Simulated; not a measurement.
# Na2VO6W, LDA: a self-consistent calculation at fixed positions

Program: an electronic-structure code (development build), plane waves with its own PAW datasets. The cell is a known structure type with other elements put in, at an estimated volume. It was generated, and needn't be a real material.

## Input

Lengths are in Å, energies in eV and positions fractional. Keys for the starting density, mixing and convergence are left out.

```yaml
crystal:
  lattice:
    - [0.0, 5.08988837, 0.0]
    - [5.08988837, 0.0, 0.0]
    - [2.54494369, 2.54494369, -3.94492094]
  atoms:
    - { symbol: Na, position: [0.75, 0.25, 0.5] }
    - { symbol: Na, position: [0.25, 0.75, 0.5] }
    - { symbol: V, position: [0.0, 0.0, 0.0] }
    - { symbol: O, position: [0.276, 0.276, 0.448] }
    - { symbol: O, position: [0.724, 0.724, 0.552] }
    - { symbol: W, position: [0.5, 0.5, 0.0] }
    - { symbol: O, position: [0.213, 0.289, 0.0] }
    - { symbol: O, position: [0.289, 0.787, 0.0] }
    - { symbol: O, position: [0.787, 0.711, 0.0] }
    - { symbol: O, position: [0.711, 0.213, 0.0] }
kpoints:
  mp_grid: { grid: [4, 4, 5], shift: [0.0, 0.0, 0.5] }
magnetization:
  spin_polarized: false
scf:
  occupations: { method: fermi_dirac }
  lower_state_search: "off"
hamiltonian:
  pseudopotentials: { kind: paw }
  xc: lda
basis:
  ecutwfc: 420
```

## Result

- Free energy: -19260.8299 eV per cell, -1926.0830 eV per atom (its zero depends on the PAW datasets)
- Energy extrapolated to zero smearing: -19260.7787 eV per cell
- Valence electrons: 81
- k-points at the start of the run: 42
- Spin: not polarised

Electrons near each atom are the smooth valence density's integral over a sphere (radii in Å: Na 1.40, V 1.40, O 0.95, W 1.40). The spheres may overlap, only waves up to 11 Å⁻¹ are summed, and the values aren't ionic charges.

| Atom | Electrons |
|---|---|
| Na 1 | 8.38 |
| Na 2 | 8.38 |
| V 3 | 13.70 |
| O 4 | 5.82 |
| O 5 | 5.82 |
| W 6 | 15.16 |
| O 7 | 5.87 |
| O 8 | 5.87 |
| O 9 | 5.87 |
| O 10 | 5.87 |

Long-wave Fourier components of the smooth valence density, as its integral over the cell times exp(-iG·r), in electrons:

| h k l | d, Å | Re | Im |
|---|---|---|---|
| 1 0 0 | 4.277 | -1.52 | 0.00 |
| 0 1 0 | 4.277 | -1.52 | 0.00 |
| 0 1 1 | 4.277 | -1.52 | 0.00 |
| 1 0 1 | 4.277 | -1.52 | 0.00 |
| 0 0 1 | 3.945 | 14.9 | 0.00 |
| 1 -1 0 | 3.599 | 12.2 | 0.00 |
| 1 1 1 | 3.599 | 12.2 | 0.00 |
| 1 1 0 | 2.659 | 17.5 | 0.00 |
| 1 1 2 | 2.659 | 17.5 | 0.00 |
| 1 -1 1 | 2.659 | 17.5 | 0.00 |
| 1 -1 -1 | 2.659 | 17.5 | 0.00 |
| 0 2 1 | 2.545 | 19.2 | 0.00 |
| 2 0 1 | 2.545 | 19.2 | 0.00 |
| 1 0 -1 | 2.337 | 4.91 | 0.00 |

This state isn't known to be the ground state.
